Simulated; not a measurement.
# SrBi2Cu6, HSE06: a self-consistent calculation at fixed positions

Program: an electronic-structure code (development build), plane waves with its own PAW datasets. The cell is a known structure type with other elements put in, at an estimated volume. It was generated, and needn't be a real material.

## Input

Lengths are in Å, energies in eV and positions fractional. Keys for the starting density, mixing and convergence are left out.

```yaml
crystal:
  lattice:
    - [3.027569, 5.243903, 0.0]
    - [-3.027569, 5.243903, 0.0]
    - [0.0, 0.0, 5.835909]
  atoms:
    - { symbol: Sr, position: [0.0, 0.0, 0.0] }
    - { symbol: Bi, position: [0.33333, 0.33334, 0.5] }
    - { symbol: Bi, position: [0.66667, 0.66666, 0.5] }
    - { symbol: Cu, position: [0.6278, 0.3722, 0.2764] }
    - { symbol: Cu, position: [0.0, 0.6278, 0.2764] }
    - { symbol: Cu, position: [0.3722, 0.0, 0.2764] }
    - { symbol: Cu, position: [0.0, 0.3722, 0.7236] }
    - { symbol: Cu, position: [0.3722, 0.6278, 0.7236] }
    - { symbol: Cu, position: [0.6278, 0.0, 0.7236] }
kpoints:
  mp_grid: { grid: [2, 2, 2], shift: [0, 0, 0] }
magnetization:
  spin_polarized: false
scf:
  occupations: { method: cold, width: 0.0804 }
hamiltonian:
  pseudopotentials: { kind: paw }
  xc: hse06
basis:
  ecutwfc: 420
```

## Result

The hybrid ran on the mesh above. Its free energy and density were then corrected to a 4×4×3 mesh, by adding the change that a PBE run showed between the two meshes.

- Free energy: -68080.0434 eV per cell, -7564.4493 eV per atom (its zero depends on the PAW datasets)
- Valence electrons: 154
- k-points at the start of the run: 4
- Spin: not polarised

Electrons near each atom are the smooth valence density's integral over a sphere (radii in Å: Sr 1.40, Bi 1.40, Cu 1.40). The spheres may overlap, only waves up to 11 Å⁻¹ are summed, and the values aren't ionic charges.

| Atom | Electrons |
|---|---|
| Sr 1 | 8.12 |
| Bi 2 | 13.58 |
| Bi 3 | 13.58 |
| Cu 4 | 18.83 |
| Cu 5 | 18.83 |
| Cu 6 | 18.83 |
| Cu 7 | 18.83 |
| Cu 8 | 18.83 |
| Cu 9 | 18.83 |

Long-wave Fourier components of the smooth valence density, as its integral over the cell times exp(-iG·r), in electrons:

| h k l | d, Å | Re | Im |
|---|---|---|---|
| 0 0 1 | 5.836 | -34.4 | 0.00 |
| 0 1 0 | 5.244 | -18.0 | 0.00 |
| 1 0 0 | 5.244 | -18.0 | 0.00 |
| 1 1 0 | 5.244 | -18.0 | 0.00 |
| 0 1 1 | 3.901 | 18.0 | 0.00 |
| 0 1 -1 | 3.901 | 18.0 | 0.00 |
| 1 0 1 | 3.901 | 18.0 | 0.00 |
| 1 0 -1 | 3.901 | 18.0 | 0.00 |
| 1 1 1 | 3.901 | 18.0 | 0.00 |
| 1 1 -1 | 3.901 | 18.0 | 0.00 |
| 1 2 0 | 3.028 | -21.2 | 0.00 |
| 1 -1 0 | 3.028 | -21.2 | 0.00 |
| 2 1 0 | 3.028 | -21.2 | 0.00 |
| 0 0 2 | 2.918 | -62.0 | 0.00 |

This state isn't known to be the ground state.
